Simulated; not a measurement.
# Ni6Sn2, PBE: a self-consistent calculation at fixed positions

Program: an electronic-structure code (development build), plane waves with its own PAW datasets. The cell matches entry 1522848 of the Crystallography Open Database, at 0.994 times its volume per atom.

## Input

Lengths are in Å, energies in eV and positions fractional. Keys for the starting density, mixing and convergence are left out.

```yaml
crystal:
  lattice:
    - [2.98393841, 2.98393841, 5.96787681]
    - [5.96787681, 2.98393841, 2.98393841]
    - [2.98393841, 5.96787681, 2.98393841]
  atoms:
    - { symbol: Ni, position: [0.25, 0.25, 0.25], spin: -2.0 }
    - { symbol: Ni, position: [0.75, 0.75, 0.75], spin: 2.0 }
    - { symbol: Sn, position: [0.0, 0.0, 0.0] }
    - { symbol: Sn, position: [0.5, 0.5, 0.5] }
    - { symbol: Ni, position: [0.125, 0.125, 0.125], spin: 2.0 }
    - { symbol: Ni, position: [0.625, 0.625, 0.625], spin: -2.0 }
    - { symbol: Ni, position: [0.375, 0.375, 0.375], spin: -2.0 }
    - { symbol: Ni, position: [0.875, 0.875, 0.875], spin: 2.0 }
kpoints:
  mp_grid: { grid: [5, 5, 5], shift: [0.0, 0.0, 0.0] }
magnetization:
  spin_polarized: true
scf:
  occupations: { method: gaussian, width: 0.0117 }
hamiltonian:
  pseudopotentials: { kind: paw }
  xc: pbe
basis:
  ecutwfc: 420
```

## Result

- Free energy: -47087.6915 eV per cell, -5885.9614 eV per atom (its zero depends on the PAW datasets)
- Energy extrapolated to zero smearing: -47087.6914 eV per cell
- Valence electrons: 136
- k-points at the start of the run: 19
- Spin: collinear, with every site's spin moment under 0.01 μB

Electrons near each atom are the smooth valence density's integral over a sphere (radii in Å: Ni 1.38, Sn 1.40). The spheres may overlap, only waves up to 11 Å⁻¹ are summed, and the values aren't ionic charges.

| Atom | Electrons |
|---|---|
| Ni 1 | 17.76 |
| Ni 2 | 17.76 |
| Sn 3 | 12.60 |
| Sn 4 | 12.60 |
| Ni 5 | 17.86 |
| Ni 6 | 17.86 |
| Ni 7 | 17.86 |
| Ni 8 | 17.86 |

Long-wave Fourier components of the smooth valence density, as its integral over the cell times exp(-iG·r), in electrons:

| h k l | d, Å | Re | Im |
|---|---|---|---|
| 2 2 2 | 3.446 | -10.8 | 0.00 |
| 1 0 1 | 3.446 | -10.8 | 0.00 |
| 0 1 1 | 3.446 | -10.8 | 0.00 |
| 1 1 0 | 3.446 | -10.8 | 0.00 |
| 1 1 2 | 2.984 | -11.0 | 0.00 |
| 2 1 1 | 2.984 | -11.0 | 0.00 |
| 1 2 1 | 2.984 | -11.0 | 0.00 |
| 3 2 3 | 2.110 | 76.8 | 0.00 |
| 3 3 2 | 2.110 | 76.8 | 0.00 |
| 2 3 3 | 2.110 | 76.8 | 0.00 |
| 0 1 -1 | 2.110 | 76.8 | 0.00 |
| 1 0 -1 | 2.110 | 76.8 | 0.00 |
| 1 -1 0 | 2.110 | 76.8 | 0.00 |
| 4 3 3 | 1.799 | -10.1 | 0.00 |

This state isn't known to be the ground state.
